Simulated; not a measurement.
# Tl8Rh2, a composed functional: a self-consistent calculation at fixed positions

Program: an electronic-structure code (development build), plane waves with its own PAW datasets. The cell is a known structure type with other elements put in, then strained and with its atoms displaced. It was generated, and needn't be a real material.

## Input

Lengths are in Å, energies in eV and positions fractional. Keys for the starting density, mixing and convergence are left out.

```yaml
crystal:
  lattice:
    - [0.013594, 5.08259, 0.036177]
    - [5.916345, -2.525534, 0.059013]
    - [-1.686766, 2.474005, -8.84493]
  atoms:
    - { symbol: Tl, position: [0.332083, 0.197294, 0.486723] }
    - { symbol: Tl, position: [0.574927, 0.773727, 0.575935] }
    - { symbol: Tl, position: [0.15665, 0.221623, 0.956117] }
    - { symbol: Tl, position: [0.858849, 0.7526, 0.049439] }
    - { symbol: Tl, position: [0.035778, 0.949393, 0.706417] }
    - { symbol: Tl, position: [0.896188, 0.080428, 0.316439] }
    - { symbol: Tl, position: [0.587145, 0.284797, 0.125545] }
    - { symbol: Tl, position: [0.485517, 0.812254, 0.900167] }
    - { symbol: Rh, position: [0.212592, 0.660388, 0.297755] }
    - { symbol: Rh, position: [0.851564, 0.265595, 0.70124] }
kpoints:
  mp_grid: { grid: [4, 3, 2], shift: [0.5, 0.5, 0.5] }
magnetization:
  spin_polarized: false
scf:
  occupations: { method: fermi_dirac }
  lower_state_search: "off"
hamiltonian:
  pseudopotentials: { kind: paw }
  xc:
    exchange: { pbe: { weight: 1.0, kappa: 0.881, mu: 0.2762 } }
    correlation: pbe
basis:
  ecutwfc: 420
```

## Result

- Free energy: -105205.7731 eV per cell, -10520.5773 eV per atom (its zero depends on the PAW datasets)
- Energy extrapolated to zero smearing: -105205.6709 eV per cell
- Valence electrons: 138
- k-points at the start of the run: 12
- Spin: not polarised

Electrons near each atom are the smooth valence density's integral over a sphere (radii in Å: Tl 1.40, Rh 1.40). The spheres may overlap, only waves up to 11 Å⁻¹ are summed, and the values aren't ionic charges.

| Atom | Electrons |
|---|---|
| Tl 1 | 11.37 |
| Tl 2 | 11.37 |
| Tl 3 | 11.43 |
| Tl 4 | 11.38 |
| Tl 5 | 11.66 |
| Tl 6 | 11.33 |
| Tl 7 | 11.31 |
| Tl 8 | 11.38 |
| Rh 9 | 15.79 |
| Rh 10 | 16.05 |

Long-wave Fourier components of the smooth valence density, as its integral over the cell times exp(-iG·r), in electrons:

| h k l | d, Å | Re | Im |
|---|---|---|---|
| 0 0 1 | 8.840 | 0.71 | 3.15 |
| 0 1 0 | 5.803 | 19.0 | -3.98 |
| 0 1 -1 | 5.370 | -10.4 | -8.86 |
| 1 0 0 | 4.613 | 8.81 | 0.90 |
| 1 -1 1 | 4.575 | -4.35 | -2.01 |
| 0 1 1 | 4.459 | 1.39 | 14.2 |
| 1 -1 0 | 4.425 | 5.10 | 14.5 |
| 0 0 2 | 4.420 | -3.46 | -5.24 |
| 1 0 1 | 4.405 | -9.50 | 8.48 |
| 0 1 -2 | 3.915 | 7.60 | -2.16 |
| 1 0 -1 | 3.833 | 10.2 | 1.98 |
| 1 -1 2 | 3.777 | 9.20 | -14.6 |
| 1 -1 -1 | 3.537 | 11.6 | -12.2 |
| 1 0 2 | 3.499 | 2.03 | -3.74 |

This state isn't known to be the ground state.
